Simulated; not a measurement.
# Br2Y2O8Re4, PBE: a self-consistent calculation at fixed positions

Program: an electronic-structure code (development build), plane waves with its own PAW datasets. The cell is a slab in vacuum. It was generated, and needn't be a real material.

## Input

Lengths are in Å, energies in eV and positions fractional. Keys for the starting density, mixing and convergence are left out.

```yaml
crystal:
  lattice:
    - [3.568767, 0.0, 0.0]
    - [-0.001885, -8.438423, 0.0]
    - [0.0, 0.0, 22.52565916]
  atoms:
    - { symbol: Br, position: [0.005245, 0.496963, 0.4541926] }
    - { symbol: Br, position: [0.998625, 0.502315, 0.61936816] }
    - { symbol: "Y", position: [0.008602, 0.992387, 0.46277963] }
    - { symbol: "Y", position: [0.002197, 0.006808, 0.61248917] }
    - { symbol: O, position: [0.001252, 0.152746, 0.37734745] }
    - { symbol: O, position: [0.977878, 0.148859, 0.53980078] }
    - { symbol: O, position: [0.496358, 0.149088, 0.45832342] }
    - { symbol: O, position: [0.500323, 0.149839, 0.61744108] }
    - { symbol: O, position: [0.983327, 0.854221, 0.37933467] }
    - { symbol: O, position: [0.986791, 0.852031, 0.53786547] }
    - { symbol: O, position: [0.516366, 0.838337, 0.46263909] }
    - { symbol: O, position: [0.539002, 0.866731, 0.62265255] }
    - { symbol: Re, position: [0.515961, 0.281363, 0.38159348] }
    - { symbol: Re, position: [0.496758, 0.270426, 0.5410701] }
    - { symbol: Re, position: [0.491267, 0.738647, 0.38194231] }
    - { symbol: Re, position: [0.50232, 0.732741, 0.53991284] }
kpoints:
  mp_grid: { grid: [5, 2, 1], shift: [0.5, 0.5, 0.0] }
magnetization:
  spin_polarized: false
scf:
  occupations: { method: fermi_dirac }
  lower_state_search: "off"
hamiltonian:
  pseudopotentials: { kind: paw }
  xc: pbe
efield:
  axis: 3
  dipole_correction: true
basis:
  ecutwfc: 420
```

## Result

- Free energy: -61266.7475 eV per cell, -3829.1717 eV per atom (its zero depends on the PAW datasets)
- Energy extrapolated to zero smearing: -61266.5111 eV per cell
- Valence electrons: 144
- k-points at the start of the run: 5
- Spin: not polarised

Electrons near each atom are the smooth valence density's integral over a sphere (radii in Å: Br 1.40, Y 1.40, O 0.95, Re 1.40). The spheres may overlap, only waves up to 11 Å⁻¹ are summed, and the values aren't ionic charges.

| Atom | Electrons |
|---|---|
| Br 1 | 5.98 |
| Br 2 | 5.94 |
| Y 3 | 9.50 |
| Y 4 | 9.60 |
| O 5 | 5.60 |
| O 6 | 5.85 |
| O 7 | 5.76 |
| O 8 | 5.74 |
| O 9 | 5.68 |
| O 10 | 5.86 |
| O 11 | 5.85 |
| O 12 | 5.69 |
| Re 13 | 13.37 |
| Re 14 | 13.57 |
| Re 15 | 13.54 |
| Re 16 | 13.62 |

Long-wave Fourier components of the smooth valence density, as its integral over the cell times exp(-iG·r), in electrons:

| h k l | d, Å | Re | Im |
|---|---|---|---|
| 0 0 1 | 22.526 | -121 | -5.44 |
| 0 0 2 | 11.263 | 65.9 | 6.05 |
| 0 1 0 | 8.438 | 27.6 | -0.01 |
| 0 1 1 | 7.902 | -23.2 | 3.22 |
| 0 1 -1 | 7.902 | -24.1 | -3.52 |
| 0 0 3 | 7.509 | -7.25 | -0.40 |
| 0 1 2 | 6.753 | 12.7 | -4.15 |
| 0 1 -2 | 6.753 | 14.6 | 5.32 |
| 0 0 4 | 5.631 | -27.6 | -8.68 |
| 0 1 3 | 5.609 | -1.14 | 1.93 |
| 0 1 -3 | 5.609 | -3.95 | -4.22 |
| 0 1 4 | 4.684 | -6.04 | 2.75 |
| 0 1 -4 | 4.684 | -3.08 | 0.54 |
| 0 0 5 | 4.505 | 29.4 | 16.3 |

This state isn't known to be the ground state.
